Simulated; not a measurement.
# O6W2, a composed functional: a self-consistent calculation at fixed positions

Program: an electronic-structure code (development build), plane waves with its own PAW datasets. The cell is strained, with displaced atoms. It was generated, and needn't be a real material.

## Input

Lengths are in Å, energies in eV and positions fractional. Keys for the starting density, mixing and convergence are left out.

```yaml
crystal:
  lattice:
    - [5.66307492, 0.02323069, 0.03165387]
    - [0.02323069, 5.67921054, -0.00495738]
    - [0.02132849, -0.0033403, 3.83479857]
  atoms:
    - { symbol: O, position: [0.26184331, 0.23946054, 0.4772687] }
    - { symbol: O, position: [0.73476601, 0.73953806, 0.53120673] }
    - { symbol: W, position: [0.25595837, 0.24407636, 0.91327337] }
    - { symbol: W, position: [0.72942736, 0.76689204, 0.07571926] }
    - { symbol: O, position: [0.00249691, 0.99104183, 0.00159091] }
    - { symbol: O, position: [0.5112736, 0.98395141, 0.0001071] }
    - { symbol: O, position: [0.48096572, 0.50128978, 0.02505821] }
    - { symbol: O, position: [0.99051755, 0.49731238, 0.01437883] }
kpoints:
  mp_grid: { grid: [2, 2, 3], shift: [0, 0, 0] }
magnetization:
  spin_polarized: false
scf:
  occupations: { method: gaussian, width: 0.2474 }
hamiltonian:
  pseudopotentials: { kind: paw }
  xc:
    exchange: pbe
    correlation: pbe
    exx: { coeff: 0.195, omega: 0.284 }
basis:
  ecutwfc: 420
```

## Result

The hybrid ran on the mesh above. Its free energy and density were then corrected to a 3×3×5 mesh, by adding the change that a PBE run showed between the two meshes.

- Free energy: -24173.7508 eV per cell, -3021.7188 eV per atom (its zero depends on the PAW datasets)
- Valence electrons: 64
- k-points at the start of the run: 8
- Spin: not polarised

Electrons near each atom are the smooth valence density's integral over a sphere (radii in Å: O 0.95, W 1.40). The spheres may overlap, only waves up to 11 Å⁻¹ are summed, and the values aren't ionic charges.

| Atom | Electrons |
|---|---|
| O 1 | 5.91 |
| O 2 | 5.84 |
| W 3 | 13.02 |
| W 4 | 13.24 |
| O 5 | 5.66 |
| O 6 | 5.84 |
| O 7 | 5.67 |
| O 8 | 5.60 |

Long-wave Fourier components of the smooth valence density, as its integral over the cell times exp(-iG·r), in electrons:

| h k l | d, Å | Re | Im |
|---|---|---|---|
| 0 1 0 | 5.679 | 1.41 | 0.83 |
| 1 0 0 | 5.663 | -2.59 | -0.08 |
| 1 1 0 | 4.027 | -28.2 | -0.74 |
| 1 -1 0 | 3.994 | 27.8 | 1.87 |
| 0 0 1 | 3.835 | 25.5 | -0.51 |
| 1 0 1 | 3.192 | 5.50 | 0.73 |
| 0 1 -1 | 3.181 | -4.80 | 0.13 |
| 0 1 1 | 3.175 | 6.73 | 1.67 |
| 1 0 -1 | 3.159 | -5.87 | -0.32 |
| 0 2 0 | 2.840 | -4.39 | 1.30 |
| 2 0 0 | 2.831 | -4.32 | -0.63 |
| 1 1 1 | 2.786 | -2.80 | -0.21 |
| 1 -1 1 | 2.779 | 3.54 | 2.64 |
| 1 1 -1 | 2.768 | -2.97 | 1.65 |

This state isn't known to be the ground state.
